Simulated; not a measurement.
# Cs4Te2Br12, r2SCAN: a self-consistent calculation at fixed positions

Program: an electronic-structure code (development build), plane waves with its own PAW datasets. The cell is disordered. It was generated, and needn't be a real material.

## Input

Lengths are in Å, energies in eV and positions fractional. Keys for the starting density, mixing and convergence are left out.

```yaml
crystal:
  lattice:
    - [8.230256, 0.02511, -0.696742]
    - [-1.716614, 8.46073, 1.395121]
    - [0.666965, -0.412214, 9.224034]
  atoms:
    - { symbol: Cs, position: [0.149894, 0.205582, 0.143991] }
    - { symbol: Cs, position: [0.375325, 0.466923, 0.528898] }
    - { symbol: Cs, position: [0.974111, 0.711893, 0.617884] }
    - { symbol: Cs, position: [0.637544, 0.463363, 0.972604] }
    - { symbol: Te, position: [0.981094, 0.795176, 0.053229] }
    - { symbol: Te, position: [0.804002, 0.041136, 0.901616] }
    - { symbol: Br, position: [0.355266, 0.989108, 0.508751] }
    - { symbol: Br, position: [0.417678, 0.968867, 0.995794] }
    - { symbol: Br, position: [0.595611, 0.844684, 0.700873] }
    - { symbol: Br, position: [0.703217, 0.112371, 0.187904] }
    - { symbol: Br, position: [0.228013, 0.763765, 0.281311] }
    - { symbol: Br, position: [0.953293, 0.509822, 0.258379] }
    - { symbol: Br, position: [0.31717, 0.682126, 0.869732] }
    - { symbol: Br, position: [0.228208, 0.101935, 0.778203] }
    - { symbol: Br, position: [0.60473, 0.852173, 0.394582] }
    - { symbol: Br, position: [0.757989, 0.266119, 0.445114] }
    - { symbol: Br, position: [0.034003, 0.132189, 0.525928] }
    - { symbol: Br, position: [0.569138, 0.162304, 0.703456] }
kpoints:
  mp_grid: { grid: [3, 2, 2], shift: [0.0, 0.5, 0.5] }
magnetization:
  spin_polarized: false
scf:
  occupations: { method: fermi_dirac }
  lower_state_search: "off"
hamiltonian:
  pseudopotentials: { kind: paw }
  xc: r2scan
basis:
  ecutwfc: 500
```

## Result

- Free energy: -70254.1530 eV per cell, -3903.0085 eV per atom (its zero depends on the PAW datasets)
- Energy extrapolated to zero smearing: -70253.9253 eV per cell
- Valence electrons: 152
- k-points at the start of the run: 6
- Spin: not polarised

Electrons near each atom are the smooth valence density's integral over a sphere (radii in Å: Cs 1.40, Te 1.40, Br 1.40). The spheres may overlap, only waves up to 11 Å⁻¹ are summed, and the values aren't ionic charges.

| Atom | Electrons |
|---|---|
| Cs 1 | 6.68 |
| Cs 2 | 6.68 |
| Cs 3 | 6.68 |
| Cs 4 | 6.68 |
| Te 5 | 13.93 |
| Te 6 | 13.84 |
| Br 7 | 6.01 |
| Br 8 | 5.99 |
| Br 9 | 6.03 |
| Br 10 | 6.00 |
| Br 11 | 6.01 |
| Br 12 | 6.03 |
| Br 13 | 6.05 |
| Br 14 | 5.98 |
| Br 15 | 5.99 |
| Br 16 | 5.97 |
| Br 17 | 5.99 |
| Br 18 | 6.08 |

Long-wave Fourier components of the smooth valence density, as the integral over the cell of the density times exp(-iG·r), in electrons:

| h k l | d, Å | Re | Im |
|---|---|---|---|
| 0 0 1 | 9.209 | 10.5 | 5.63 |
| 0 1 0 | 8.513 | 32.2 | 7.60 |
| 1 0 0 | 8.082 | 5.88 | 7.56 |
| 0 1 1 | 6.593 | 11.3 | 18.7 |
| 1 -1 0 | 6.577 | -9.78 | -0.38 |
| 1 0 1 | 6.101 | 9.27 | -4.83 |
| 1 0 -1 | 6.048 | 13.3 | 22.9 |
| 0 1 -1 | 5.957 | 8.43 | -2.64 |
| 1 -1 -1 | 5.542 | 9.95 | -14.7 |
| 1 1 0 | 5.338 | 7.00 | 13.9 |
| 1 -1 1 | 5.180 | 0.92 | 3.30 |
| 1 1 1 | 4.764 | 4.16 | 15.0 |
| 0 0 2 | 4.604 | 16.8 | -0.59 |
| 1 1 -1 | 4.485 | 13.2 | 10.8 |

This state isn't known to be the ground state.
